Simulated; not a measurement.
# Pb6Y2, BLYP: a self-consistent calculation at fixed positions

Program: an electronic-structure code (development build), plane waves with its own PAW datasets. The cell is a known structure type with other elements put in, at an estimated volume, with no exact symmetry. It was generated, and needn't be a real material.

## Input

Lengths are in Å, energies in eV and positions fractional. Keys for the starting density, mixing and convergence are left out.

```yaml
crystal:
  lattice:
    - [4.91189799, -0.02943609, -4.81988781]
    - [-0.03057522, 4.84340651, -0.00113913]
    - [4.99727692, -0.03171434, 4.90526573]
  atoms:
    - { symbol: Pb, position: [0.255111, 0.447106, 0.693362] }
    - { symbol: Pb, position: [0.765595, 0.50975, 0.194834] }
    - { symbol: Pb, position: [0.983252, 0.005534, 0.475562] }
    - { symbol: Pb, position: [0.541593, 0.93754, 0.040165] }
    - { symbol: Pb, position: [0.205169, 0.530156, 0.234826] }
    - { symbol: Pb, position: [0.728684, 0.563606, 0.723861] }
    - { symbol: "Y", position: [0.995006, 0.068893, 0.038947] }
    - { symbol: "Y", position: [0.503094, 0.020415, 0.48639] }
kpoints:
  mp_grid: { grid: [3, 4, 3], shift: [0.0, 0.5, 0.0] }
magnetization:
  spin_polarized: false
scf:
  occupations: { method: gaussian, width: 0.2635 }
  lower_state_search: "off"
hamiltonian:
  pseudopotentials: { kind: paw }
  xc: blyp
basis:
  ecutwfc: 420
```

## Result

- Free energy: -79330.0611 eV per cell, -9916.2576 eV per atom (its zero depends on the PAW datasets)
- Energy extrapolated to zero smearing: -79329.9693 eV per cell
- Valence electrons: 106
- k-points at the start of the run: 18
- Spin: not polarised

Electrons near each atom are the smooth valence density's integral over a sphere (radii in Å: Pb 1.40, Y 1.40). The spheres may overlap, only waves up to 11 Å⁻¹ are summed, and the values aren't ionic charges.

| Atom | Electrons |
|---|---|
| Pb 1 | 12.10 |
| Pb 2 | 12.25 |
| Pb 3 | 12.14 |
| Pb 4 | 12.17 |
| Pb 5 | 12.16 |
| Pb 6 | 12.09 |
| Y 7 | 8.96 |
| Y 8 | 8.86 |

Long-wave Fourier components of the smooth valence density, as its integral over the cell times exp(-iG·r), in electrons:

| h k l | d, Å | Re | Im |
|---|---|---|---|
| 0 0 1 | 7.001 | -1.42 | -8.11 |
| 1 0 0 | 6.880 | 2.91 | 5.20 |
| 1 0 1 | 4.954 | -3.85 | 0.31 |
| 1 0 -1 | 4.862 | -4.46 | 12.3 |
| 0 1 0 | 4.843 | -5.72 | 2.72 |
| 0 1 -1 | 4.000 | -2.85 | 7.41 |
| 1 -1 0 | 3.976 | 4.74 | 9.19 |
| 0 1 1 | 3.966 | 0.47 | -1.89 |
| 1 1 0 | 3.945 | -8.08 | -2.24 |
| 0 0 2 | 3.501 | -2.79 | -19.2 |
| 1 -1 1 | 3.485 | -4.75 | 14.4 |
| 1 1 1 | 3.442 | -4.43 | -11.0 |
| 2 0 0 | 3.440 | -4.72 | -6.90 |
| 1 1 -1 | 3.432 | -4.96 | -5.78 |

This state isn't known to be the ground state.
